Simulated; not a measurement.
# Ag2As4, a composed functional: a self-consistent calculation at fixed positions

Program: an electronic-structure code (development build), plane waves with its own PAW datasets. The cell is a known structure type with other elements put in, then strained and with its atoms displaced. It was generated, and needn't be a real material.

## Input

Lengths are in Å, energies in eV and positions fractional. Keys for the starting density, mixing and convergence are left out.

```yaml
crystal:
  lattice:
    - [-0.039637, 3.988684, -0.039044]
    - [4.023569, -0.039637, 0.037628]
    - [1.926831, 2.042109, -6.905482]
  atoms:
    - { symbol: Ag, position: [0.99705, 0.017194, 0.986389] }
    - { symbol: Ag, position: [0.787114, 0.242766, 0.448149] }
    - { symbol: As, position: [0.41686, 0.385709, 0.192992] }
    - { symbol: As, position: [0.209458, 0.591483, 0.652325] }
    - { symbol: As, position: [0.341006, 0.870895, 0.300288] }
    - { symbol: As, position: [0.520304, 0.614709, 0.858075] }
kpoints:
  mp_grid: { grid: [3, 3, 2], shift: [0, 0, 0] }
magnetization:
  spin_polarized: false
scf:
  occupations: { method: fermi_dirac }
hamiltonian:
  pseudopotentials: { kind: paw }
  xc:
    exchange: pbe
    correlation: pbe
    exx: { coeff: 0.342, omega: 0.216 }
basis:
  ecutwfc: 420
```

## Result

The hybrid ran on the mesh above. Its free energy and density were then corrected to a 5×5×3 mesh, by adding the change that a PBE run showed between the two meshes.

- Free energy: -34614.8427 eV per cell, -5769.1405 eV per atom (its zero depends on the PAW datasets)
- Valence electrons: 98
- k-points at the start of the run: 10
- Spin: not polarised

Electrons near each atom are the smooth valence density's integral over a sphere (radii in Å: Ag 1.40, As 1.40). The spheres may overlap, only waves up to 11 Å⁻¹ are summed, and the values aren't ionic charges.

| Atom | Electrons |
|---|---|
| Ag 1 | 18.03 |
| Ag 2 | 18.07 |
| As 3 | 14.87 |
| As 4 | 14.16 |
| As 5 | 14.76 |
| As 6 | 14.27 |

Long-wave Fourier components of the smooth valence density, as its integral over the cell times exp(-iG·r), in electrons:

| h k l | d, Å | Re | Im |
|---|---|---|---|
| 0 0 1 | 6.903 | 2.11 | -8.03 |
| 0 1 0 | 3.881 | -3.78 | -1.63 |
| 1 0 1 | 3.851 | -1.07 | 4.01 |
| 0 1 1 | 3.843 | -6.14 | -4.72 |
| 1 0 0 | 3.811 | -6.66 | -10.6 |
| 0 0 2 | 3.451 | 1.62 | 10.5 |
| 0 1 -1 | 3.057 | 20.4 | 18.7 |
| 1 0 2 | 3.043 | 10.8 | 18.1 |
| 0 1 2 | 3.001 | 15.3 | -3.39 |
| 1 0 -1 | 2.985 | 2.58 | -11.9 |
| 1 -1 0 | 2.860 | 1.26 | 13.1 |
| 1 1 1 | 2.805 | 0.55 | -3.03 |
| 1 -1 1 | 2.668 | 25.1 | 3.10 |
| 1 -1 -1 | 2.617 | 47.4 | -6.95 |

This state isn't known to be the ground state.
